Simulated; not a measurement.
# AuYb, HSE06: a self-consistent calculation at fixed positions

Program: an electronic-structure code (development build), plane waves with its own PAW datasets. The cell matches entry 2310080 of the Crystallography Open Database, at 0.976 times its volume per atom.

## Input

Lengths are in Å, energies in eV and positions fractional. Keys for the starting density, mixing and convergence are left out.

```yaml
crystal:
  lattice:
    - [3.5344963, 0.0, 0.0]
    - [0.0, 3.5344963, 0.0]
    - [0.0, 0.0, 3.5344963]
  atoms:
    - { symbol: Au, position: [0.0, 0.0, 0.0], spin: 0.0 }
    - { symbol: Yb, position: [0.5, 0.5, 0.5], spin: 1.0 }
kpoints:
  mp_grid: { grid: [3, 3, 3], shift: [0, 0, 0] }
magnetization:
  spin_polarized: true
scf:
  occupations: { method: fermi_dirac, width: 0.1301 }
hamiltonian:
  pseudopotentials: { kind: paw }
  xc: hse06
basis:
  ecutwfc: 420
```

## Result

The hybrid ran on the mesh above. Its free energy and density were then corrected to a 5×5×5 mesh, by adding the change that a PBE run showed between the two meshes.

- Free energy: -26947.5036 eV per cell, -13473.7518 eV per atom (its zero depends on the PAW datasets)
- Valence electrons: 43
- k-points at the start of the run: 4
- Spin: collinear
- Total spin moment of the cell: about 0.1 μB

Electrons near each atom are the smooth valence density's integral over a sphere (radii in Å: Au 1.40, Yb 1.40). The spheres may overlap, only waves up to 11 Å⁻¹ are summed, and the values aren't ionic charges. The spin moments are the program's own, from other spheres that don't overlap.

| Atom | Electrons | Spin moment, μB |
|---|---|---|
| Au 1 | 17.93 | 0.02 |
| Yb 2 | 22.19 | 0.02 |

Long-wave Fourier components of the smooth valence density, as its integral over the cell times exp(-iG·r), in electrons:

| h k l | d, Å | Re | Im |
|---|---|---|---|
| 0 0 1 | 3.534 | -4.67 | 0.00 |
| 0 1 0 | 3.534 | -4.67 | 0.00 |
| 1 0 0 | 3.534 | -4.67 | 0.00 |
| 0 1 1 | 2.499 | 24.4 | 0.00 |
| 0 1 -1 | 2.499 | 24.4 | 0.00 |
| 1 0 1 | 2.499 | 24.4 | 0.00 |
| 1 0 -1 | 2.499 | 24.4 | 0.00 |
| 1 1 0 | 2.499 | 24.4 | 0.00 |
| 1 -1 0 | 2.499 | 24.4 | 0.00 |
| 1 1 1 | 2.041 | -5.09 | 0.00 |
| 1 1 -1 | 2.041 | -5.09 | 0.00 |
| 1 -1 1 | 2.041 | -5.09 | 0.00 |
| 1 -1 -1 | 2.041 | -5.09 | 0.00 |
| 0 0 2 | 1.767 | 15.9 | 0.00 |

This state isn't known to be the ground state.
